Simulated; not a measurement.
# B3NaSr4N6, a composed functional: a self-consistent calculation at fixed positions

Program: an electronic-structure code (development build), plane waves with its own PAW datasets. The cell is a known structure type with other elements put in, at an estimated volume. It was generated, and needn't be a real material.

## Input

Lengths are in Å, energies in eV and positions fractional. Keys for the starting density, mixing and convergence are left out.

```yaml
crystal:
  lattice:
    - [-3.890567, 3.890567, 3.890567]
    - [3.890567, -3.890567, 3.890567]
    - [3.890567, 3.890567, -3.890567]
  atoms:
    - { symbol: B, position: [0.0, 0.5, 0.5] }
    - { symbol: B, position: [0.5, 0.0, 0.5] }
    - { symbol: B, position: [0.5, 0.5, 0.0] }
    - { symbol: Na, position: [0.0, 0.0, 0.0] }
    - { symbol: Sr, position: [0.5, 0.5, 0.5] }
    - { symbol: Sr, position: [0.5, 0.0, 0.0] }
    - { symbol: Sr, position: [0.0, 0.0, 0.5] }
    - { symbol: Sr, position: [0.0, 0.5, 0.0] }
    - { symbol: "N", position: [0.0, 0.3311, 0.3311] }
    - { symbol: "N", position: [0.3311, 0.0, 0.3311] }
    - { symbol: "N", position: [0.0, 0.6689, 0.6689] }
    - { symbol: "N", position: [0.6689, 0.0, 0.6689] }
    - { symbol: "N", position: [0.3311, 0.3311, 0.0] }
    - { symbol: "N", position: [0.6689, 0.6689, 0.0] }
kpoints:
  mp_grid: { grid: [3, 3, 3], shift: [0.5, 0.5, 0.5] }
magnetization:
  spin_polarized: false
scf:
  occupations: { method: fermi_dirac }
  lower_state_search: "off"
hamiltonian:
  pseudopotentials: { kind: paw }
  xc: { exchange: { rpw86: 0.86, rpbe: 0.14 }, correlation: pbe }
basis:
  ecutwfc: 420
```

## Result

- Free energy: -18623.8609 eV per cell, -1330.2758 eV per atom (its zero depends on the PAW datasets)
- Energy extrapolated to zero smearing: -18623.8609 eV per cell
- Valence electrons: 88
- k-points at the start of the run: 4
- Spin: not polarised

Electrons near each atom are the smooth valence density's integral over a sphere (radii in Å: B 1.15, Na 1.40, Sr 1.40, N 1.02). The spheres may overlap, only waves up to 11 Å⁻¹ are summed, and the values aren't ionic charges.

| Atom | Electrons |
|---|---|
| B 1 | 4.61 |
| B 2 | 4.61 |
| B 3 | 4.61 |
| Na 4 | 8.36 |
| Sr 5 | 8.00 |
| Sr 6 | 8.00 |
| Sr 7 | 8.00 |
| Sr 8 | 8.00 |
| N 9 | 5.10 |
| N 10 | 5.10 |
| N 11 | 5.10 |
| N 12 | 5.10 |
| N 13 | 5.10 |
| N 14 | 5.10 |

Long-wave Fourier components of the smooth valence density, as its integral over the cell times exp(-iG·r), in electrons:

| h k l | d, Å | Re | Im |
|---|---|---|---|
| 1 0 0 | 5.502 | 6.03 | 0.00 |
| 0 0 1 | 5.502 | 6.03 | 0.00 |
| 0 1 0 | 5.502 | 6.03 | 0.00 |
| 0 1 -1 | 5.502 | 6.03 | 0.00 |
| 1 0 -1 | 5.502 | 6.03 | 0.00 |
| 1 -1 0 | 5.502 | 6.03 | 0.00 |
| 1 1 -1 | 3.891 | 1.05 | 0.00 |
| 1 -1 1 | 3.891 | 1.05 | 0.00 |
| 1 -1 -1 | 3.891 | 1.05 | 0.00 |
| 1 1 0 | 3.177 | -5.87 | 0.00 |
| 0 2 -1 | 3.177 | -5.87 | 0.00 |
| 1 0 1 | 3.177 | -5.87 | 0.00 |
| 1 0 -2 | 3.177 | -5.87 | 0.00 |
| 1 1 -2 | 3.177 | -5.87 | 0.00 |

This state isn't known to be the ground state.
